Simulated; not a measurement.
# GeHoAu, r2SCAN: a self-consistent calculation at fixed positions

Program: an electronic-structure code (development build), plane waves with its own PAW datasets. The cell is disordered. It was generated, and needn't be a real material.

## Input

Lengths are in Å, energies in eV and positions fractional. Keys for the starting density, mixing and convergence are left out.

```yaml
crystal:
  lattice:
    - [4.08451, -0.323202, -0.018011]
    - [0.69942, 3.677109, 0.327754]
    - [-1.014026, -0.205798, 4.775601]
  atoms:
    - { symbol: Ge, position: [0.412625, 0.34259, 0.049188] }
    - { symbol: Ho, position: [0.477044, 0.913934, 0.56526] }
    - { symbol: Au, position: [0.895197, 0.743886, 0.132692] }
kpoints:
  mp_grid: { grid: [5, 5, 4], shift: [0.5, 0.0, 0.5] }
magnetization:
  spin_polarized: false
scf:
  occupations: { method: fermi_dirac, width: 0.0356 }
  lower_state_search: standard
hamiltonian:
  pseudopotentials: { kind: paw }
  xc: r2scan
basis:
  ecutwfc: 500
```

## Result

- Free energy: -28795.2845 eV per cell, -9598.4282 eV per atom (its zero depends on the PAW datasets)
- Energy extrapolated to zero smearing: -28795.2335 eV per cell
- Valence electrons: 54
- k-points at the start of the run: 50
- Spin: not polarised

Electrons near each atom are the smooth valence density's integral over a sphere (radii in Å: Ge 1.40, Ho 1.40, Au 1.40). The spheres may overlap, only waves up to 11 Å⁻¹ are summed, and the values aren't ionic charges.

| Atom | Electrons |
|---|---|
| Ge 1 | 13.01 |
| Ho 2 | 18.90 |
| Au 3 | 17.98 |

Long-wave Fourier components of the smooth valence density, as its integral over the cell times exp(-iG·r), in electrons:

| h k l | d, Å | Re | Im |
|---|---|---|---|
| 0 0 1 | 4.778 | 6.12 | -8.36 |
| 1 0 0 | 3.983 | -14.0 | 0.61 |
| 0 1 0 | 3.734 | 6.69 | 12.6 |
| 1 0 -1 | 3.434 | 6.73 | 12.9 |
| 0 1 1 | 2.984 | -12.5 | 0.28 |
| 0 1 -1 | 2.902 | -18.9 | -12.6 |
| 1 1 0 | 2.890 | -17.3 | 9.81 |
| 1 0 1 | 2.785 | 14.3 | -7.48 |
| 1 1 -1 | 2.628 | -7.01 | 19.9 |
| 1 -1 0 | 2.584 | 2.59 | -7.23 |
| 1 -1 -1 | 2.437 | 29.3 | -2.06 |
| 0 0 2 | 2.389 | 13.4 | -22.0 |
| 1 1 1 | 2.341 | 14.7 | 19.6 |
| 1 0 -2 | 2.269 | -15.1 | -9.95 |

This state isn't known to be the ground state.
